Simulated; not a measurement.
# RhLiO2, r2SCAN with spin-orbit coupling: a self-consistent calculation at fixed positions

Program: an electronic-structure code (development build), plane waves with its own PAW datasets. The cell is strained, with displaced atoms. It was generated, and needn't be a real material.

## Input

Lengths are in Å, energies in eV and positions fractional. Keys for the starting density, mixing and convergence are left out.

```yaml
crystal:
  lattice:
    - [2.947883, -0.005907, 0.039121]
    - [-1.479057, 2.554848, -0.021426]
    - [-1.4139, 0.850184, 4.646859]
  atoms:
    - { symbol: Rh, position: [0.009195, 0.033565, 0.972694], spin: 1, spin_axis: [-0.28673, 0.17241, 0.94237] }
    - { symbol: Li, position: [0.480828, 0.483027, 0.497277] }
    - { symbol: O, position: [0.250161, 0.716209, 0.756984] }
    - { symbol: O, position: [0.733721, 0.235723, 0.24997] }
kpoints:
  mp_grid: { grid: [7, 7, 4], shift: [0.0, 0.5, 0.0] }
magnetization:
  noncollinear: true
  spin_orbit: true
scf:
  occupations: { method: fermi_dirac }
hamiltonian:
  pseudopotentials: { kind: paw_fr }
  xc: r2scan
basis:
  ecutwfc: 500
```

## Result

- Free energy: -7750.5911 eV per cell, -1937.6478 eV per atom (its zero depends on the PAW datasets)
- Energy extrapolated to zero smearing: -7750.5910 eV per cell
- Valence electrons: 32
- k-points at the start of the run: 196
- Spin: spinor wavefunctions, with every site's spin moment under 0.01 μB

Electrons near each atom are the smooth valence density's integral over a sphere (radii in Å: Rh 1.40, Li 1.40, O 0.95). The spheres may overlap, only waves up to 11 Å⁻¹ are summed, and the values aren't ionic charges.

| Atom | Electrons |
|---|---|
| Rh 1 | 16.86 |
| Li 2 | 3.59 |
| O 3 | 5.84 |
| O 4 | 5.71 |

Long-wave Fourier components of the smooth valence density, as the integral over the cell of the density times exp(-iG·r), in electrons:

| h k l | d, Å | Re | Im |
|---|---|---|---|
| 0 0 1 | 4.666 | 11.4 | 2.23 |
| 1 0 0 | 2.517 | 6.93 | -0.73 |
| 0 1 0 | 2.511 | 6.67 | -2.12 |
| 1 -1 -1 | 2.505 | 8.02 | -0.24 |
| 1 -1 0 | 2.420 | 2.74 | 2.12 |
| 0 1 1 | 2.396 | 2.80 | -1.10 |
| 1 0 -1 | 2.377 | 2.48 | -2.31 |
| 0 0 2 | 2.333 | 2.19 | 3.21 |
| 1 0 1 | 2.082 | 14.9 | 1.22 |
| 0 1 -1 | 2.063 | 14.2 | -1.44 |
| 1 -1 -2 | 2.041 | 14.4 | -1.70 |
| 1 -1 1 | 1.911 | 3.77 | 2.04 |
| 0 1 2 | 1.885 | 4.80 | 0.62 |
| 1 0 -2 | 1.864 | 4.19 | -2.46 |

This state isn't known to be the ground state.
